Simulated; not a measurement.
# S4Sr2, PBE: a self-consistent calculation at fixed positions

Program: an electronic-structure code (development build), plane waves with its own PAW datasets. The cell is strained, with displaced atoms. It was generated, and needn't be a real material.

## Input

Lengths are in Å, energies in eV and positions fractional. Keys for the starting density, mixing and convergence are left out.

```yaml
crystal:
  lattice:
    - [-2.916826, 3.042049, 3.69456]
    - [2.923948, -2.980887, 3.651313]
    - [2.902949, 2.96701, -3.645613]
  atoms:
    - { symbol: S, position: [0.583855, 0.085563, 0.694152] }
    - { symbol: S, position: [0.145124, 0.392264, 0.483663] }
    - { symbol: S, position: [0.37494, 0.902172, 0.227566] }
    - { symbol: S, position: [0.904364, 0.603202, 0.523792] }
    - { symbol: Sr, position: [0.234803, 0.252967, 0.950158] }
    - { symbol: Sr, position: [0.682945, 0.728497, 0.008531] }
kpoints:
  mp_grid: { grid: [4, 4, 4], shift: [0.0, 0.5, 0.0] }
magnetization:
  spin_polarized: false
scf:
  occupations: { method: fermi_dirac, width: 0.016 }
  lower_state_search: "off"
hamiltonian:
  pseudopotentials: { kind: paw }
  xc: pbe
basis:
  ecutwfc: 420
```

## Result

- Free energy: -10703.0800 eV per cell, -1783.8467 eV per atom (its zero depends on the PAW datasets)
- Energy extrapolated to zero smearing: -10703.0800 eV per cell
- Valence electrons: 44
- k-points at the start of the run: 32
- Spin: not polarised

Electrons near each atom are the smooth valence density's integral over a sphere (radii in Å: S 1.32, Sr 1.40). The spheres may overlap, only waves up to 11 Å⁻¹ are summed, and the values aren't ionic charges.

| Atom | Electrons |
|---|---|
| S 1 | 5.61 |
| S 2 | 5.75 |
| S 3 | 5.69 |
| S 4 | 5.67 |
| Sr 5 | 8.12 |
| Sr 6 | 8.21 |

Long-wave Fourier components of the smooth valence density, as the integral over the cell of the density times exp(-iG·r), in electrons:

| h k l | d, Å | Re | Im |
|---|---|---|---|
| 1 0 0 | 4.689 | -2.77 | -2.44 |
| 0 1 -1 | 4.614 | -1.42 | 1.66 |
| 0 1 0 | 4.569 | -0.64 | 0.14 |
| 1 0 -1 | 4.560 | -4.09 | -0.55 |
| 1 -1 0 | 4.193 | 3.51 | 1.98 |
| 0 0 1 | 4.173 | 3.87 | 1.65 |
| 1 1 -1 | 3.673 | 3.23 | -3.30 |
| 1 -1 1 | 3.004 | 10.2 | 2.78 |
| 1 -1 -1 | 2.913 | 9.53 | 0.45 |
| 2 0 -1 | 2.776 | -10.8 | -2.88 |
| 1 1 0 | 2.775 | -13.6 | -2.19 |
| 0 2 -1 | 2.749 | -13.5 | 0.67 |
| 1 1 -2 | 2.740 | -10.2 | -0.23 |
| 2 -1 0 | 2.525 | 3.33 | -1.03 |

This state isn't known to be the ground state.
